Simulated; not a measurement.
# Gd3Pd3Cd3, r2SCAN: a self-consistent calculation at fixed positions

Program: an electronic-structure code (development build), plane waves with its own PAW datasets. The cell is strained, with displaced atoms. It was generated, and needn't be a real material.

## Input

Lengths are in Å, energies in eV and positions fractional. Keys for the starting density, mixing and convergence are left out.

```yaml
crystal:
  lattice:
    - [3.847774, 6.472482, -0.004617]
    - [-3.763646, 6.42391, -0.094334]
    - [0.046359, -0.02952, 3.881518]
  atoms:
    - { symbol: Gd, position: [0.569262, 0.433786, 0.017295], spin: 7.0 }
    - { symbol: Gd, position: [0.358366, 0.020269, 0.944538], spin: 7.0 }
    - { symbol: Gd, position: [0.981225, 0.586091, 0.96372], spin: 7.0 }
    - { symbol: Pd, position: [0.979663, 0.001311, 0.976481], spin: 1.0 }
    - { symbol: Pd, position: [0.659198, 0.658999, 0.492717], spin: 1.0 }
    - { symbol: Pd, position: [0.306003, 0.360934, 0.497368], spin: 1.0 }
    - { symbol: Cd, position: [0.25087, 0.762803, 0.470716], spin: 0.0 }
    - { symbol: Cd, position: [0.773442, 0.023582, 0.556855], spin: 0.0 }
    - { symbol: Cd, position: [0.022667, 0.283049, 0.528339], spin: 0.0 }
kpoints:
  mp_grid: { grid: [3, 3, 5], shift: [0.0, 0.0, 0.0] }
magnetization:
  spin_polarized: true
scf:
  occupations: { method: methfessel_paxton, width: 0.1592 }
hamiltonian:
  pseudopotentials: { kind: paw }
  xc: r2scan
basis:
  ecutwfc: 500
```

## Result

- Free energy: -73803.6668 eV per cell, -8200.4074 eV per atom (its zero depends on the PAW datasets)
- Energy extrapolated to zero smearing: -73803.6666 eV per cell
- Valence electrons: 168
- k-points at the start of the run: 23
- Spin: collinear
- Total spin moment of the cell: about 22.7 μB

Electrons near each atom are the smooth valence density's integral over a sphere (radii in Å: Gd 1.40, Pd 1.40, Cd 1.40). The spheres may overlap, only waves up to 11 Å⁻¹ are summed, and the values aren't ionic charges. The spin moments are the program's own, from other spheres that don't overlap.

| Atom | Electrons | Spin moment, μB |
|---|---|---|
| Gd 1 | 15.73 | 7.11 |
| Gd 2 | 15.71 | 7.14 |
| Gd 3 | 15.79 | 7.09 |
| Pd 4 | 17.68 | 0.01 |
| Pd 5 | 17.44 | -0.01 |
| Pd 6 | 17.51 | -0.03 |
| Cd 7 | 18.98 | 0.02 |
| Cd 8 | 19.12 | 0.01 |
| Cd 9 | 19.12 | 0.02 |

Long-wave Fourier components of the smooth valence density, as its integral over the cell times exp(-iG·r), in electrons:

| h k l | d, Å | Re | Im |
|---|---|---|---|
| 1 0 0 | 6.591 | 13.9 | -6.03 |
| 0 1 0 | 6.516 | 0.50 | -1.53 |
| 1 1 0 | 6.447 | 8.54 | -4.67 |
| 0 0 1 | 3.880 | -22.8 | 12.3 |
| 1 -1 0 | 3.805 | 15.5 | 8.78 |
| 2 1 0 | 3.764 | -6.32 | 6.63 |
| 1 2 0 | 3.721 | 22.2 | 16.1 |
| 0 1 -1 | 3.376 | 1.87 | -8.88 |
| 1 0 1 | 3.363 | -2.18 | 10.3 |
| 1 1 -1 | 3.348 | 6.00 | 6.84 |
| 1 0 -1 | 3.325 | 5.79 | -3.30 |
| 1 1 1 | 3.302 | 2.72 | -5.48 |
| 2 0 0 | 3.296 | -1.20 | 5.16 |
| 0 1 1 | 3.293 | 11.6 | 9.73 |

This state isn't known to be the ground state.
